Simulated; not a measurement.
# B6Ni3Er2, PBE: a self-consistent calculation at fixed positions

Program: an electronic-structure code (development build), plane waves with its own PAW datasets. The cell is strained, with displaced atoms. It was generated, and needn't be a real material.

## Input

Lengths are in Å, energies in eV and positions fractional. Keys for the starting density, mixing and convergence are left out.

```yaml
crystal:
  lattice:
    - [3.950765, 4.367944, 0.000407]
    - [3.885744, -4.309936, -0.111322]
    - [0.049862, -0.044811, -3.481015]
  atoms:
    - { symbol: B, position: [0.331145, 0.334756, 0.512162] }
    - { symbol: B, position: [0.64948, 0.658087, 0.487594] }
    - { symbol: Ni, position: [0.987616, 0.981424, 0.509967] }
    - { symbol: B, position: [0.403948, 0.089919, 0.509808] }
    - { symbol: B, position: [0.638893, 0.955215, 0.430472] }
    - { symbol: B, position: [0.086958, 0.406421, 0.510418] }
    - { symbol: B, position: [0.913547, 0.608331, 0.501289] }
    - { symbol: Ni, position: [0.218936, 0.246427, 0.995995] }
    - { symbol: Ni, position: [0.801022, 0.756386, 0.988897] }
    - { symbol: Er, position: [0.243617, 0.767725, 0.971732] }
    - { symbol: Er, position: [0.736056, 0.275699, 0.012381] }
kpoints:
  mp_grid: { grid: [3, 3, 5], shift: [0.5, 0.5, 0.5] }
magnetization:
  spin_polarized: false
scf:
  occupations: { method: fermi_dirac }
  lower_state_search: "off"
hamiltonian:
  pseudopotentials: { kind: paw }
  xc: pbe
basis:
  ecutwfc: 420
```

## Result

- Free energy: -42628.9672 eV per cell, -3875.3607 eV per atom (its zero depends on the PAW datasets)
- Energy extrapolated to zero smearing: -42628.4001 eV per cell
- Valence electrons: 116
- k-points at the start of the run: 23
- Spin: not polarised

Electrons near each atom are the smooth valence density's integral over a sphere (radii in Å: B 1.15, Ni 1.38, Er 1.40). The spheres may overlap, only waves up to 11 Å⁻¹ are summed, and the values aren't ionic charges.

| Atom | Electrons |
|---|---|
| B 1 | 3.73 |
| B 2 | 3.23 |
| Ni 3 | 18.10 |
| B 4 | 3.34 |
| B 5 | 3.20 |
| B 6 | 3.41 |
| B 7 | 3.48 |
| Ni 8 | 18.42 |
| Ni 9 | 18.49 |
| Er 10 | 20.20 |
| Er 11 | 20.17 |

Long-wave Fourier components of the smooth valence density, as its integral over the cell times exp(-iG·r), in electrons:

| h k l | d, Å | Re | Im |
|---|---|---|---|
| 1 0 0 | 5.859 | 22.0 | 1.03 |
| 0 1 0 | 5.770 | 14.4 | 1.52 |
| 1 -1 0 | 4.338 | 12.3 | -9.20 |
| 1 1 0 | 3.917 | 10.4 | 3.66 |
| 0 0 1 | 3.479 | 35.8 | 3.37 |
| 0 1 1 | 3.031 | -16.0 | -0.58 |
| 1 0 1 | 2.997 | -2.37 | 0.43 |
| 1 0 -1 | 2.986 | -10.0 | -3.28 |
| 0 1 -1 | 2.930 | -8.00 | -2.08 |
| 2 0 0 | 2.929 | -37.9 | 1.21 |
| 0 2 0 | 2.885 | -39.5 | 10.6 |
| 1 -1 -1 | 2.749 | -15.5 | -6.98 |
| 2 -1 0 | 2.726 | 25.1 | -0.47 |
| 1 -2 0 | 2.699 | 7.79 | -1.15 |

This state isn't known to be the ground state.
